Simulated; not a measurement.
# C16Sc12Ru4, r2SCAN: a self-consistent calculation at fixed positions

Program: an electronic-structure code (development build), plane waves with its own PAW datasets. The cell is disordered. It was generated, and needn't be a real material.

## Input

Lengths are in Å, energies in eV and positions fractional. Keys for the starting density, mixing and convergence are left out.

```yaml
crystal:
  lattice:
    - [7.43964, -0.204193, -1.272399]
    - [-0.026088, 6.967874, 0.001174]
    - [-0.474486, 0.819852, 7.783399]
  atoms:
    - { symbol: C, position: [0.134999, 0.587819, 0.256786] }
    - { symbol: C, position: [0.261849, 0.610857, 0.100756] }
    - { symbol: C, position: [0.500314, 0.665306, 0.613756] }
    - { symbol: C, position: [0.185113, 0.811938, 0.454475] }
    - { symbol: C, position: [0.439869, 0.174632, 0.760416] }
    - { symbol: C, position: [0.732457, 0.677335, 0.71552] }
    - { symbol: C, position: [0.390606, 0.711196, 0.948744] }
    - { symbol: C, position: [0.013017, 9.0e-05, 0.29482] }
    - { symbol: Sc, position: [0.231595, 0.910562, 0.726035] }
    - { symbol: Sc, position: [0.756245, 0.16737, 0.955944] }
    - { symbol: Sc, position: [0.155721, 0.521486, 0.826597] }
    - { symbol: Sc, position: [0.395837, 0.004588, 0.087114] }
    - { symbol: Sc, position: [0.684864, 0.766754, 0.080007] }
    - { symbol: Sc, position: [0.503004, 0.411395, 0.021243] }
    - { symbol: Sc, position: [0.903826, 0.771344, 0.518044] }
    - { symbol: Sc, position: [0.629323, 0.394484, 0.548045] }
    - { symbol: C, position: [0.369184, 0.569862, 0.317298] }
    - { symbol: C, position: [0.589332, 0.749361, 0.395813] }
    - { symbol: C, position: [0.444364, 0.350723, 0.287436] }
    - { symbol: C, position: [0.580366, 0.556085, 0.27499] }
    - { symbol: C, position: [0.141298, 0.834734, 0.231915] }
    - { symbol: C, position: [0.364645, 0.811235, 0.336872] }
    - { symbol: C, position: [0.855255, 0.469899, 0.767899] }
    - { symbol: C, position: [0.918201, 0.618316, 0.279801] }
    - { symbol: Ru, position: [0.108863, 0.205363, 0.104901] }
    - { symbol: Ru, position: [0.280009, 0.456717, 0.545043] }
    - { symbol: Ru, position: [0.918307, 0.505526, 0.037271] }
    - { symbol: Ru, position: [0.585281, 0.927938, 0.725435] }
    - { symbol: Sc, position: [0.962951, 0.193725, 0.697637] }
    - { symbol: Sc, position: [0.312214, 0.112151, 0.427927] }
    - { symbol: Sc, position: [0.911929, 0.29087, 0.334929] }
    - { symbol: Sc, position: [0.993342, 0.870374, 0.948254] }
kpoints:
  mp_grid: { grid: [3, 3, 3], shift: [0.0, 0.0, 0.0] }
magnetization:
  spin_polarized: false
scf:
  occupations: { method: fermi_dirac }
  lower_state_search: "off"
hamiltonian:
  pseudopotentials: { kind: paw }
  xc: r2scan
basis:
  ecutwfc: 500
```

## Result

- Free energy: -53246.6153 eV per cell, -1663.9567 eV per atom (its zero depends on the PAW datasets)
- Energy extrapolated to zero smearing: -53246.3107 eV per cell
- Valence electrons: 260
- k-points at the start of the run: 14
- Spin: not polarised

Electrons near each atom are the smooth valence density's integral over a sphere (radii in Å: C 1.06, Sc 1.40, Ru 1.40). The spheres may overlap, only waves up to 11 Å⁻¹ are summed, and the values aren't ionic charges.

| Atom | Electrons |
|---|---|
| C 1 | 4.04 |
| C 2 | 3.86 |
| C 3 | 3.69 |
| C 4 | 3.86 |
| C 5 | 3.54 |
| C 6 | 3.80 |
| C 7 | 3.82 |
| C 8 | 3.72 |
| Sc 9 | 10.04 |
| Sc 10 | 9.89 |
| Sc 11 | 10.06 |
| Sc 12 | 9.74 |
| Sc 13 | 9.97 |
| Sc 14 | 9.88 |
| Sc 15 | 9.77 |
| Sc 16 | 9.99 |
| C 17 | 4.25 |
| C 18 | 3.73 |
| C 19 | 3.87 |
| C 20 | 4.01 |
| C 21 | 4.10 |
| C 22 | 4.05 |
| C 23 | 3.91 |
| C 24 | 3.81 |
| Ru 25 | 15.42 |
| Ru 26 | 15.29 |
| Ru 27 | 15.71 |
| Ru 28 | 15.38 |
| Sc 29 | 9.78 |
| Sc 30 | 9.97 |
| Sc 31 | 9.79 |
| Sc 32 | 9.94 |

Long-wave Fourier components of the smooth valence density, as its integral over the cell times exp(-iG·r), in electrons:

| h k l | d, Å | Re | Im |
|---|---|---|---|
| 0 0 1 | 7.592 | 13.0 | 1.11 |
| 1 0 0 | 7.348 | 9.69 | -13.4 |
| 0 1 0 | 6.929 | -12.2 | 3.00 |
| 1 0 -1 | 6.009 | 25.5 | 20.5 |
| 0 1 1 | 5.396 | -0.74 | 8.82 |
| 1 -1 0 | 5.059 | -0.16 | 4.52 |
| 1 1 0 | 5.024 | -8.23 | -13.3 |
| 0 1 -1 | 4.880 | 9.33 | -13.9 |
| 1 0 1 | 4.765 | 4.55 | 4.36 |
| 1 -1 -1 | 4.744 | -2.21 | 15.3 |
| 1 1 -1 | 4.359 | 5.72 | -4.96 |
| 1 1 1 | 4.039 | -21.8 | -8.98 |
| 1 -1 1 | 3.823 | -21.3 | -11.3 |
| 0 0 2 | 3.796 | 15.9 | -17.5 |

This state isn't known to be the ground state.
